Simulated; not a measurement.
# Bi2As2O8, PBE: a self-consistent calculation at fixed positions

Program: an electronic-structure code (development build), plane waves with its own PAW datasets. The cell is disordered. It was generated, and needn't be a real material.

## Input

Lengths are in Å, energies in eV and positions fractional. Keys for the starting density, mixing and convergence are left out.

```yaml
crystal:
  lattice:
    - [5.769364, -0.180916, -1.707484]
    - [0.26978, 5.638509, -0.305197]
    - [-0.363766, 0.250648, 5.056521]
  atoms:
    - { symbol: Bi, position: [0.590987, 0.704414, 0.082502] }
    - { symbol: Bi, position: [0.477956, 0.209153, 0.296231] }
    - { symbol: As, position: [0.336397, 0.675534, 0.476839] }
    - { symbol: As, position: [0.743058, 0.232406, 0.908112] }
    - { symbol: O, position: [0.987986, 0.471653, 0.266965] }
    - { symbol: O, position: [0.922389, 0.313773, 0.575297] }
    - { symbol: O, position: [0.837035, 0.599058, 0.756086] }
    - { symbol: O, position: [0.96128, 0.868754, 0.013117] }
    - { symbol: O, position: [0.951647, 0.802662, 0.519007] }
    - { symbol: O, position: [0.114881, 0.037899, 0.372798] }
    - { symbol: O, position: [0.269429, 0.30225, 0.652627] }
    - { symbol: O, position: [0.206471, 0.988656, 0.787481] }
kpoints:
  mp_grid: { grid: [3, 3, 4], shift: [0.0, 0.0, 0.5] }
magnetization:
  spin_polarized: false
scf:
  occupations: { method: fermi_dirac }
  lower_state_search: "off"
hamiltonian:
  pseudopotentials: { kind: paw }
  xc: pbe
basis:
  ecutwfc: 420
```

## Result

- Free energy: -39014.5862 eV per cell, -3251.2155 eV per atom (its zero depends on the PAW datasets)
- Energy extrapolated to zero smearing: -39014.4557 eV per cell
- Valence electrons: 108
- k-points at the start of the run: 18
- Spin: not polarised

Electrons near each atom are the smooth valence density's integral over a sphere (radii in Å: Bi 1.40, As 1.40, O 0.95). The spheres may overlap, only waves up to 11 Å⁻¹ are summed, and the values aren't ionic charges.

| Atom | Electrons |
|---|---|
| Bi 1 | 12.68 |
| Bi 2 | 12.68 |
| As 3 | 13.64 |
| As 4 | 13.65 |
| O 5 | 5.36 |
| O 6 | 5.28 |
| O 7 | 5.30 |
| O 8 | 5.31 |
| O 9 | 5.27 |
| O 10 | 5.31 |
| O 11 | 5.33 |
| O 12 | 5.28 |

Long-wave Fourier components of the smooth valence density, as its integral over the cell times exp(-iG·r), in electrons:

| h k l | d, Å | Re | Im |
|---|---|---|---|
| 0 1 0 | 5.650 | -2.27 | -1.13 |
| 1 0 0 | 5.630 | -0.64 | 2.98 |
| 0 0 1 | 4.750 | -5.85 | -2.89 |
| 1 0 -1 | 4.495 | -0.27 | 14.5 |
| 1 1 0 | 4.050 | 9.88 | -4.82 |
| 1 -1 0 | 3.929 | -2.29 | -7.03 |
| 0 1 1 | 3.642 | 9.39 | -1.59 |
| 0 1 -1 | 3.630 | 1.56 | -2.33 |
| 1 1 -1 | 3.554 | -5.06 | -9.00 |
| 1 -1 -1 | 3.482 | 0.97 | -0.40 |
| 1 0 1 | 3.127 | -8.65 | 32.6 |
| 2 0 -1 | 2.914 | 2.13 | 7.82 |
| 0 2 0 | 2.825 | -24.1 | -8.91 |
| 2 0 0 | 2.815 | 0.85 | 9.77 |

This state isn't known to be the ground state.
